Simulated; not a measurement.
# Co2O4Cs2, a composed functional: a self-consistent calculation at fixed positions

Program: an electronic-structure code (development build), plane waves with its own PAW datasets. The cell is a known structure type with other elements put in, at an estimated volume. It was generated, and needn't be a real material.

## Input

Lengths are in Å, energies in eV and positions fractional. Keys for the starting density, mixing and convergence are left out.

```yaml
crystal:
  lattice:
    - [5.23227386, 0.0, 0.0]
    - [2.61613693, -6.10933193, 0.0]
    - [0.0, 0.0, -5.44276763]
  atoms:
    - { symbol: Co, position: [0.0, 0.0, 0.75] }
    - { symbol: Co, position: [0.0, 0.0, 0.25] }
    - { symbol: O, position: [0.103, 0.794, 0.0] }
    - { symbol: O, position: [0.897, 0.206, 0.5] }
    - { symbol: O, position: [0.897, 0.206, 0.0] }
    - { symbol: O, position: [0.103, 0.794, 0.5] }
    - { symbol: Cs, position: [0.319, 0.362, 0.75] }
    - { symbol: Cs, position: [0.681, 0.638, 0.25] }
kpoints:
  mp_grid: { grid: [4, 3, 4], shift: [0.0, 0.0, 0.0] }
magnetization:
  spin_polarized: false
scf:
  occupations: { method: fermi_dirac, width: 0.0237 }
  lower_state_search: "off"
hamiltonian:
  pseudopotentials: { kind: paw }
  xc: { exchange: rpw86, correlation: vwn5 }
basis:
  ecutwfc: 420
```

## Result

- Free energy: -24268.0257 eV per cell, -3033.5032 eV per atom (its zero depends on the PAW datasets)
- Energy extrapolated to zero smearing: -24268.0083 eV per cell
- Valence electrons: 76
- k-points at the start of the run: 21
- Spin: not polarised

Electrons near each atom are the smooth valence density's integral over a sphere (radii in Å: Co 1.39, O 0.95, Cs 1.40). The spheres may overlap, only waves up to 11 Å⁻¹ are summed, and the values aren't ionic charges.

| Atom | Electrons |
|---|---|
| Co 1 | 17.63 |
| Co 2 | 17.63 |
| O 3 | 5.64 |
| O 4 | 5.64 |
| O 5 | 5.64 |
| O 6 | 5.64 |
| Cs 7 | 6.70 |
| Cs 8 | 6.70 |

Long-wave Fourier components of the smooth valence density, as the integral over the cell of the density times exp(-iG·r), in electrons:

| h k l | d, Å | Re | Im |
|---|---|---|---|
| 0 1 0 | 6.109 | 28.6 | 0.00 |
| 1 0 0 | 4.810 | 42.3 | 0.00 |
| 1 1 0 | 4.810 | 42.3 | 0.00 |
| 0 1 1 | 4.064 | 7.35 | 0.00 |
| 0 1 -1 | 4.064 | -7.35 | 0.00 |
| 1 0 1 | 3.604 | 7.50 | 0.00 |
| 1 0 -1 | 3.604 | -7.50 | 0.00 |
| 1 1 1 | 3.604 | -7.50 | 0.00 |
| 1 1 -1 | 3.604 | 7.50 | 0.00 |
| 1 2 0 | 3.214 | 25.3 | 0.00 |
| 1 -1 0 | 3.214 | 25.3 | 0.00 |
| 0 2 0 | 3.055 | 8.56 | 0.00 |
| 1 2 1 | 2.768 | 1.33 | 0.00 |
| 1 2 -1 | 2.768 | -1.33 | 0.00 |

This state isn't known to be the ground state. Spin polarisation was switched off, and a magnetic state may lie much lower.
